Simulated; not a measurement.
# Dy4InGe4Ni2, PBE: a self-consistent calculation at fixed positions

Program: an electronic-structure code (development build), plane waves with its own PAW datasets. The cell is strained, with displaced atoms. It was generated, and needn't be a real material.

## Input

Lengths are in Å, energies in eV and positions fractional. Keys for the starting density, mixing and convergence are left out.

```yaml
crystal:
  lattice:
    - [0.069967, 4.153876, 0.036022]
    - [7.665705, -1.949181, 0.016462]
    - [2.205081, -0.019681, -6.236933]
  atoms:
    - { symbol: Dy, position: [0.40012, 0.812624, 0.391578] }
    - { symbol: Dy, position: [0.590967, 0.179851, 0.617905] }
    - { symbol: Dy, position: [0.332731, 0.699541, 0.923036] }
    - { symbol: Dy, position: [0.667141, 0.309623, 0.063342] }
    - { symbol: In, position: [0.9942, 0.993426, 0.992954] }
    - { symbol: Ge, position: [0.215408, 0.410703, 0.732186] }
    - { symbol: Ge, position: [0.784944, 0.589426, 0.26546] }
    - { symbol: Ge, position: [0.080875, 0.14684, 0.329826] }
    - { symbol: Ge, position: [0.925643, 0.868465, 0.671497] }
    - { symbol: Ni, position: [0.197709, 0.431942, 0.362491] }
    - { symbol: Ni, position: [0.785774, 0.568433, 0.651804] }
kpoints:
  mp_grid: { grid: [5, 3, 3], shift: [0.5, 0.5, 0.5] }
magnetization:
  spin_polarized: false
scf:
  occupations: { method: fermi_dirac }
  lower_state_search: "off"
hamiltonian:
  pseudopotentials: { kind: paw }
  xc: pbe
basis:
  ecutwfc: 420
```

## Result

- Free energy: -76871.1409 eV per cell, -6988.2855 eV per atom (its zero depends on the PAW datasets)
- Energy extrapolated to zero smearing: -76869.6759 eV per cell
- Valence electrons: 185
- k-points at the start of the run: 23
- Spin: not polarised

Electrons near each atom are the smooth valence density's integral over a sphere (radii in Å: Dy 1.40, In 1.40, Ge 1.40, Ni 1.38). The spheres may overlap, only waves up to 11 Å⁻¹ are summed, and the values aren't ionic charges.

| Atom | Electrons |
|---|---|
| Dy 1 | 18.00 |
| Dy 2 | 18.03 |
| Dy 3 | 18.13 |
| Dy 4 | 18.09 |
| In 5 | 11.65 |
| Ge 6 | 13.29 |
| Ge 7 | 13.23 |
| Ge 8 | 13.33 |
| Ge 9 | 13.38 |
| Ni 10 | 17.99 |
| Ni 11 | 17.95 |

Long-wave Fourier components of the smooth valence density, as its integral over the cell times exp(-iG·r), in electrons:

| h k l | d, Å | Re | Im |
|---|---|---|---|
| 0 1 0 | 7.268 | -22.4 | 0.42 |
| 0 0 1 | 6.246 | -19.0 | 3.62 |
| 0 1 1 | 5.769 | -4.93 | 1.58 |
| 0 1 -1 | 4.114 | 10.5 | -0.80 |
| 1 0 0 | 4.032 | 2.37 | -0.34 |
| 1 -1 0 | 3.953 | -2.98 | 0.09 |
| 0 2 1 | 3.718 | -6.14 | 3.11 |
| 0 2 0 | 3.634 | -7.66 | 1.40 |
| 1 -1 -1 | 3.513 | -13.0 | -3.21 |
| 1 0 1 | 3.508 | -11.1 | 0.95 |
| 0 1 2 | 3.289 | -1.57 | -1.33 |
| 1 0 -1 | 3.278 | 9.08 | 4.23 |
| 1 1 0 | 3.212 | 10.6 | -1.07 |
| 1 -1 1 | 3.191 | 7.62 | -2.11 |

This state isn't known to be the ground state.
